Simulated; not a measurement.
# SrMnCl3, a composed functional: a self-consistent calculation at fixed positions

Program: an electronic-structure code (development build), plane waves with its own PAW datasets. The cell is a known structure type with other elements put in, then strained and with its atoms displaced. It was generated, and needn't be a real material.

## Input

Lengths are in Å, energies in eV and positions fractional. Keys for the starting density, mixing and convergence are left out.

```yaml
crystal:
  lattice:
    - [4.617204, 0.013031, -0.001197]
    - [0.013031, 4.640071, 0.000451]
    - [-0.001197, 0.000451, 4.626919]
  atoms:
    - { symbol: Sr, position: [0.019107, 0.048426, 0.032963] }
    - { symbol: Mn, position: [0.508704, 0.518828, 0.504182] }
    - { symbol: Cl, position: [0.982872, 0.483459, 0.515815] }
    - { symbol: Cl, position: [0.524983, 0.961031, 0.468984] }
    - { symbol: Cl, position: [0.492238, 0.502682, 0.019799] }
kpoints:
  mp_grid: { grid: [3, 2, 2], shift: [0, 0, 0] }
magnetization:
  spin_polarized: false
scf:
  occupations: { method: gaussian, width: 0.0363 }
hamiltonian:
  pseudopotentials: { kind: paw }
  xc:
    exchange: pbe
    correlation: pbe
    exx: [{ coeff: 0.301, omega: 0.854 }, { coeff: 0.065 }]
basis:
  ecutwfc: 420
```

## Result

The hybrid ran on the mesh above. Its free energy and density were then corrected to a 4×4×4 mesh, by adding the change that a PBE run showed between the two meshes.

- Free energy: -10689.8029 eV per cell, -2137.9606 eV per atom (its zero depends on the PAW datasets)
- Valence electrons: 46
- k-points at the start of the run: 8
- Spin: not polarised

Electrons near each atom are the smooth valence density's integral over a sphere (radii in Å: Sr 1.40, Mn 1.40, Cl 1.28). The spheres may overlap, only waves up to 11 Å⁻¹ are summed, and the values aren't ionic charges.

| Atom | Electrons |
|---|---|
| Sr 1 | 7.92 |
| Mn 2 | 15.18 |
| Cl 3 | 6.40 |
| Cl 4 | 6.48 |
| Cl 5 | 6.38 |

Long-wave Fourier components of the smooth valence density, as its integral over the cell times exp(-iG·r), in electrons:

| h k l | d, Å | Re | Im |
|---|---|---|---|
| 0 1 0 | 4.640 | -11.6 | 0.26 |
| 0 0 1 | 4.627 | -11.4 | -2.25 |
| 1 0 0 | 4.617 | -11.3 | 1.02 |
| 1 1 0 | 3.282 | 11.6 | -5.13 |
| 0 1 1 | 3.277 | 11.8 | -5.29 |
| 0 1 -1 | 3.276 | 12.0 | -1.37 |
| 1 0 -1 | 3.269 | 12.0 | -2.80 |
| 1 0 1 | 3.267 | 11.8 | -2.12 |
| 1 -1 0 | 3.264 | 12.3 | 3.50 |
| 1 1 -1 | 2.677 | 2.82 | 1.74 |
| 1 1 1 | 2.677 | 2.30 | 0.57 |
| 1 -1 -1 | 2.668 | 2.12 | -0.19 |
| 1 -1 1 | 2.666 | 2.87 | -1.57 |
| 0 2 0 | 2.320 | 17.2 | -2.49 |

This state isn't known to be the ground state.
